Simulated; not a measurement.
# Zr2Be4, PBEsol: a self-consistent calculation at fixed positions

Program: an electronic-structure code (development build), plane waves with its own PAW datasets. The cell is a known structure type with other elements put in, at an estimated volume. It was generated, and needn't be a real material.

## Input

Lengths are in Å, energies in eV and positions fractional. Keys for the starting density, mixing and convergence are left out.

```yaml
crystal:
  lattice:
    - [0.0, 3.393884, 3.393884]
    - [3.393884, 0.0, 3.393884]
    - [3.393884, 3.393884, 0.0]
  atoms:
    - { symbol: Zr, position: [0.0, 0.0, 0.0] }
    - { symbol: Zr, position: [0.25, 0.25, 0.25] }
    - { symbol: Be, position: [0.625, 0.625, 0.625] }
    - { symbol: Be, position: [0.125, 0.625, 0.625] }
    - { symbol: Be, position: [0.625, 0.625, 0.125] }
    - { symbol: Be, position: [0.625, 0.125, 0.625] }
kpoints:
  mp_grid: { grid: [5, 5, 5], shift: [0.0, 0.0, 0.0] }
magnetization:
  spin_polarized: false
scf:
  occupations: { method: cold, width: 0.0649 }
  lower_state_search: "off"
hamiltonian:
  pseudopotentials: { kind: paw }
  xc: pbesol
basis:
  ecutwfc: 420
```

## Result

- Free energy: -8619.2698 eV per cell, -1436.5450 eV per atom (its zero depends on the PAW datasets)
- Energy extrapolated to zero smearing: -8619.2703 eV per cell
- Valence electrons: 32
- k-points at the start of the run: 10
- Spin: not polarised

Electrons near each atom are the smooth valence density's integral over a sphere (radii in Å: Zr 1.40, Be 1.31). The spheres may overlap, only waves up to 11 Å⁻¹ are summed, and the values aren't ionic charges.

| Atom | Electrons |
|---|---|
| Zr 1 | 10.23 |
| Zr 2 | 10.23 |
| Be 3 | 2.01 |
| Be 4 | 2.01 |
| Be 5 | 2.01 |
| Be 6 | 2.01 |

Long-wave Fourier components of the smooth valence density, as the integral over the cell of the density times exp(-iG·r), in electrons:

| h k l | d, Å | Re | Im |
|---|---|---|---|
| 0 0 1 | 3.919 | 6.27 | -6.27 |
| 0 1 0 | 3.919 | 6.27 | -6.27 |
| 1 0 0 | 3.919 | 6.27 | -6.27 |
| 1 1 1 | 3.919 | 6.27 | 6.27 |
| 0 1 -1 | 2.400 | 8.64 | 0.00 |
| 1 0 -1 | 2.400 | 8.64 | 0.00 |
| 1 1 2 | 2.400 | 8.64 | 0.00 |
| 1 2 1 | 2.400 | 8.64 | 0.00 |
| 1 -1 0 | 2.400 | 8.64 | 0.00 |
| 2 1 1 | 2.400 | 8.64 | 0.00 |
| 0 1 2 | 2.047 | 3.43 | 3.43 |
| 0 2 1 | 2.047 | 3.43 | 3.43 |
| 1 0 2 | 2.047 | 3.43 | 3.43 |
| 1 1 -1 | 2.047 | 3.43 | -3.43 |

This state isn't known to be the ground state.
